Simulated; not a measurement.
# WGe, a composed functional: a self-consistent calculation at fixed positions

Program: an electronic-structure code (development build), plane waves with its own PAW datasets. The system is an isolated atom, molecule or cluster in a periodic box.

## Input

Lengths are in Å, energies in eV and positions fractional. Keys for the starting density, mixing and convergence are left out.

```yaml
crystal:
  lattice:
    - [13.084067, 0.0, 0.0]
    - [0.0, 10.296215, 0.0]
    - [0.0, 0.0, 10.521778]
  atoms:
    - { symbol: W, position: [0.45944, 0.45534, 0.500907] }
    - { symbol: Ge, position: [0.628846, 0.301516, 0.537054] }
kpoints:
  mp_grid: { grid: [1, 1, 1], shift: [0.0, 0.0, 0.0] }
magnetization:
  spin_polarized: false
scf:
  occupations: { method: fermi_dirac, width: 0.105 }
  lower_state_search: "off"
hamiltonian:
  pseudopotentials: { kind: paw }
  xc: { exchange: rpw86, correlation: vwn5 }
basis:
  ecutwfc: 420
```

## Result

- Free energy: -14900.0735 eV per cell, -7450.0367 eV per atom (its zero depends on the PAW datasets)
- Energy extrapolated to zero smearing: -14899.8024 eV per cell
- Valence electrons: 28
- k-points at the start of the run: 1
- Spin: not polarised

Electrons near each atom are the smooth valence density's integral over a sphere (radii in Å: W 1.40, Ge 1.40). The spheres may overlap, only waves up to 11 Å⁻¹ are summed, and the values aren't ionic charges.

| Atom | Electrons |
|---|---|
| W 1 | 11.85 |
| Ge 2 | 12.45 |

Long-wave Fourier components of the smooth valence density, as its integral over the cell times exp(-iG·r), in electrons:

| h k l | d, Å | Re | Im |
|---|---|---|---|
| 1 0 0 | 13.084 | -22.4 | 6.53 |
| 0 0 1 | 10.522 | -26.2 | 3.19 |
| 0 1 0 | 10.296 | -16.8 | -16.4 |
| 1 0 1 | 8.199 | 18.8 | -8.27 |
| 1 0 -1 | 8.199 | 23.2 | -3.94 |
| 1 1 0 | 8.091 | 22.6 | 11.9 |
| 1 -1 0 | 8.091 | 6.50 | -12.0 |
| 0 1 1 | 7.359 | 18.6 | 14.3 |
| 0 1 -1 | 7.359 | 12.9 | 16.4 |
| 2 0 0 | 6.542 | 9.88 | -6.92 |
| 1 1 1 | 6.414 | -22.5 | -8.52 |
| 1 1 -1 | 6.414 | -20.0 | -13.9 |
| 1 -1 1 | 6.414 | -3.56 | 10.0 |
| 1 -1 -1 | 6.414 | -8.69 | 12.5 |

This state isn't known to be the ground state.
